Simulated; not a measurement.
# Sc2Co4, r2SCAN: a self-consistent calculation at fixed positions

Program: an electronic-structure code (development build), plane waves with its own PAW datasets. The cell is strained, with displaced atoms. It was generated, and needn't be a real material.

## Input

Lengths are in Å, energies in eV and positions fractional. Keys for the starting density, mixing and convergence are left out.

```yaml
crystal:
  lattice:
    - [-0.03639, 3.521317, 3.45628]
    - [3.523175, -0.04458, 3.464471]
    - [3.512618, 3.51895, -0.034023]
  atoms:
    - { symbol: Sc, position: [0.989855, 0.963945, 0.024201] }
    - { symbol: Sc, position: [0.278218, 0.197656, 0.267956] }
    - { symbol: Co, position: [0.645572, 0.626083, 0.611169] }
    - { symbol: Co, position: [0.079105, 0.617181, 0.703512] }
    - { symbol: Co, position: [0.627706, 0.591, 0.233098] }
    - { symbol: Co, position: [0.534784, 0.198358, 0.661456] }
kpoints:
  mp_grid: { grid: [5, 5, 5], shift: [0.0, 0.5, 0.5] }
magnetization:
  spin_polarized: false
scf:
  occupations: { method: fermi_dirac }
  lower_state_search: "off"
hamiltonian:
  pseudopotentials: { kind: paw }
  xc: r2scan
basis:
  ecutwfc: 500
```

## Result

- Free energy: -24806.2874 eV per cell, -4134.3812 eV per atom (its zero depends on the PAW datasets)
- Energy extrapolated to zero smearing: -24806.1535 eV per cell
- Valence electrons: 90
- k-points at the start of the run: 63
- Spin: not polarised

Electrons near each atom are the smooth valence density's integral over a sphere (radii in Å: Sc 1.40, Co 1.39). The spheres may overlap, only waves up to 11 Å⁻¹ are summed, and the values aren't ionic charges.

| Atom | Electrons |
|---|---|
| Sc 1 | 9.63 |
| Sc 2 | 9.64 |
| Co 3 | 17.17 |
| Co 4 | 16.89 |
| Co 5 | 17.35 |
| Co 6 | 17.14 |

Long-wave Fourier components of the smooth valence density, as its integral over the cell times exp(-iG·r), in electrons:

| h k l | d, Å | Re | Im |
|---|---|---|---|
| 0 1 0 | 4.087 | -18.0 | 8.38 |
| 1 0 0 | 4.074 | -13.7 | 10.7 |
| 0 0 1 | 4.071 | -14.3 | 11.9 |
| 1 1 1 | 4.018 | -18.5 | -2.96 |
| 1 0 1 | 3.542 | 15.8 | -1.25 |
| 0 1 1 | 3.536 | 10.2 | -4.22 |
| 1 1 0 | 3.477 | -5.38 | 0.52 |
| 1 -1 0 | 2.519 | 15.3 | -19.9 |
| 0 1 -1 | 2.497 | 12.4 | 2.75 |
| 1 0 -1 | 2.489 | 12.4 | -8.51 |
| 1 1 2 | 2.486 | 14.2 | -1.21 |
| 1 2 1 | 2.470 | 11.1 | 6.39 |
| 2 1 1 | 2.466 | 8.01 | 0.27 |
| 1 -1 1 | 2.145 | 8.77 | -16.2 |

This state isn't known to be the ground state.
